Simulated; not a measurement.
# Pt2In4S8, PBE: a self-consistent calculation at fixed positions

Program: an electronic-structure code (development build), plane waves with its own PAW datasets. The cell is a known structure type with other elements put in, then strained and with its atoms displaced. It was generated, and needn't be a real material.

## Input

Lengths are in Å, energies in eV and positions fractional. Keys for the starting density, mixing and convergence are left out.

```yaml
crystal:
  lattice:
    - [-0.002053, 5.406266, 5.396074]
    - [5.401265, -0.000377, 5.394398]
    - [5.398732, 5.402058, 0.002155]
  atoms:
    - { symbol: Pt, position: [0.017035, 0.981019, 0.014904] }
    - { symbol: Pt, position: [0.227408, 0.255333, 0.254906] }
    - { symbol: In, position: [0.632998, 0.634456, 0.613585] }
    - { symbol: In, position: [0.138011, 0.610148, 0.631066] }
    - { symbol: In, position: [0.608665, 0.635129, 0.113646] }
    - { symbol: In, position: [0.631279, 0.132062, 0.608789] }
    - { symbol: S, position: [0.379366, 0.389964, 0.362963] }
    - { symbol: S, position: [0.409008, 0.864028, 0.847048] }
    - { symbol: S, position: [0.365924, 0.364231, 0.874662] }
    - { symbol: S, position: [0.869584, 0.407131, 0.856174] }
    - { symbol: S, position: [0.836184, 0.38847, 0.387478] }
    - { symbol: S, position: [0.862039, 0.884375, 0.844147] }
    - { symbol: S, position: [0.390655, 0.843267, 0.373292] }
    - { symbol: S, position: [0.862822, 0.869605, 0.404417] }
kpoints:
  mp_grid: { grid: [3, 3, 3], shift: [0.5, 0.5, 0.0] }
magnetization:
  spin_polarized: false
scf:
  occupations: { method: fermi_dirac }
  lower_state_search: "off"
hamiltonian:
  pseudopotentials: { kind: paw }
  xc: pbe
basis:
  ecutwfc: 420
```

## Result

- Free energy: -54657.1499 eV per cell, -3904.0821 eV per atom (its zero depends on the PAW datasets)
- Energy extrapolated to zero smearing: -54656.9585 eV per cell
- Valence electrons: 136
- k-points at the start of the run: 14
- Spin: not polarised

Electrons near each atom are the smooth valence density's integral over a sphere (radii in Å: Pt 1.40, In 1.40, S 1.32). The spheres may overlap, only waves up to 11 Å⁻¹ are summed, and the values aren't ionic charges.

| Atom | Electrons |
|---|---|
| Pt 1 | 16.70 |
| Pt 2 | 16.80 |
| In 3 | 11.51 |
| In 4 | 11.45 |
| In 5 | 11.47 |
| In 6 | 11.52 |
| S 7 | 5.32 |
| S 8 | 5.39 |
| S 9 | 5.32 |
| S 10 | 5.29 |
| S 11 | 5.37 |
| S 12 | 5.27 |
| S 13 | 5.31 |
| S 14 | 5.38 |

Long-wave Fourier components of the smooth valence density, as its integral over the cell times exp(-iG·r), in electrons:

| h k l | d, Å | Re | Im |
|---|---|---|---|
| 1 0 0 | 6.238 | -0.93 | 0.07 |
| 0 1 0 | 6.236 | -2.48 | 3.56 |
| 1 1 1 | 6.235 | -2.24 | -4.73 |
| 0 0 1 | 6.232 | -3.22 | 0.14 |
| 1 0 1 | 5.404 | -1.31 | -5.04 |
| 0 1 1 | 5.401 | -0.64 | 1.29 |
| 1 1 0 | 5.394 | -0.75 | -1.28 |
| 1 -1 0 | 3.822 | 25.9 | 3.36 |
| 2 1 1 | 3.819 | 25.5 | 3.22 |
| 1 1 2 | 3.819 | 26.1 | -2.74 |
| 1 2 1 | 3.817 | 26.1 | 3.81 |
| 1 0 -1 | 3.817 | 26.1 | -2.57 |
| 0 1 -1 | 3.817 | 25.7 | 2.74 |
| 2 0 1 | 3.260 | 21.9 | 15.9 |

This state isn't known to be the ground state.
